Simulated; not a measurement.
# P8Pa6, r2SCAN: a self-consistent calculation at fixed positions

Program: an electronic-structure code (development build), plane waves with its own PAW datasets. The cell matches entry 1539336 of the Crystallography Open Database, at 1.002 times its volume per atom.

## Input

Lengths are in Å, energies in eV and positions fractional. Keys for the starting density, mixing and convergence are left out.

```yaml
crystal:
  lattice:
    - [-4.123767, 4.123767, 4.123767]
    - [4.123767, -4.123767, 4.123767]
    - [4.123767, 4.123767, -4.123767]
  atoms:
    - { symbol: P, position: [0.166, 0.166, 0.166] }
    - { symbol: P, position: [0.834, 0.5, 0.0] }
    - { symbol: P, position: [0.5, 0.0, 0.334] }
    - { symbol: P, position: [0.0, 0.834, 0.5] }
    - { symbol: P, position: [0.334, 0.5, 0.0] }
    - { symbol: P, position: [0.666, 0.666, 0.666] }
    - { symbol: P, position: [0.0, 0.334, 0.5] }
    - { symbol: P, position: [0.5, 0.0, 0.834] }
    - { symbol: Pa, position: [0.25, 0.625, 0.375] }
    - { symbol: Pa, position: [0.375, 0.25, 0.625] }
    - { symbol: Pa, position: [0.75, 0.875, 0.125] }
    - { symbol: Pa, position: [0.125, 0.75, 0.875] }
    - { symbol: Pa, position: [0.625, 0.375, 0.25] }
    - { symbol: Pa, position: [0.875, 0.125, 0.75] }
kpoints:
  mp_grid: { grid: [3, 3, 3], shift: [0.5, 0.5, 0.5] }
magnetization:
  spin_polarized: false
scf:
  occupations: { method: fermi_dirac }
  lower_state_search: "off"
hamiltonian:
  pseudopotentials: { kind: paw }
  xc: r2scan
basis:
  ecutwfc: 500
```

## Result

- Free energy: -88037.9882 eV per cell, -6288.4277 eV per atom (its zero depends on the PAW datasets)
- Energy extrapolated to zero smearing: -88037.7172 eV per cell
- Valence electrons: 118
- k-points at the start of the run: 4
- Spin: not polarised

Electrons near each atom are the smooth valence density's integral over a sphere (radii in Å: P 1.39, Pa 1.40). The spheres may overlap, only waves up to 11 Å⁻¹ are summed, and the values aren't ionic charges.

| Atom | Electrons |
|---|---|
| P 1 | 4.83 |
| P 2 | 4.83 |
| P 3 | 4.83 |
| P 4 | 4.83 |
| P 5 | 4.83 |
| P 6 | 4.83 |
| P 7 | 4.83 |
| P 8 | 4.83 |
| Pa 9 | 9.73 |
| Pa 10 | 9.73 |
| Pa 11 | 9.73 |
| Pa 12 | 9.73 |
| Pa 13 | 9.73 |
| Pa 14 | 9.73 |

Long-wave Fourier components of the smooth valence density, as the integral over the cell of the density times exp(-iG·r), in electrons:

| h k l | d, Å | Re | Im |
|---|---|---|---|
| 0 1 1 | 3.367 | 4.40 | 11.9 |
| 0 1 -2 | 3.367 | 4.40 | 11.9 |
| 0 2 -1 | 3.367 | -4.40 | 11.9 |
| 1 0 1 | 3.367 | 4.40 | 11.9 |
| 1 0 -2 | 3.367 | -4.40 | -11.9 |
| 1 1 0 | 3.367 | 4.40 | 11.9 |
| 1 1 -2 | 3.367 | -4.40 | -11.9 |
| 1 -2 0 | 3.367 | 4.40 | 11.9 |
| 1 -2 1 | 3.367 | -4.40 | -11.9 |
| 2 0 -1 | 3.367 | 4.40 | -11.9 |
| 2 -1 0 | 3.367 | -4.40 | 11.9 |
| 2 -1 -1 | 3.367 | -4.40 | 11.9 |
| 0 0 2 | 2.916 | -5.21 | 0.00 |
| 0 2 0 | 2.916 | -5.21 | 0.00 |

This state isn't known to be the ground state.
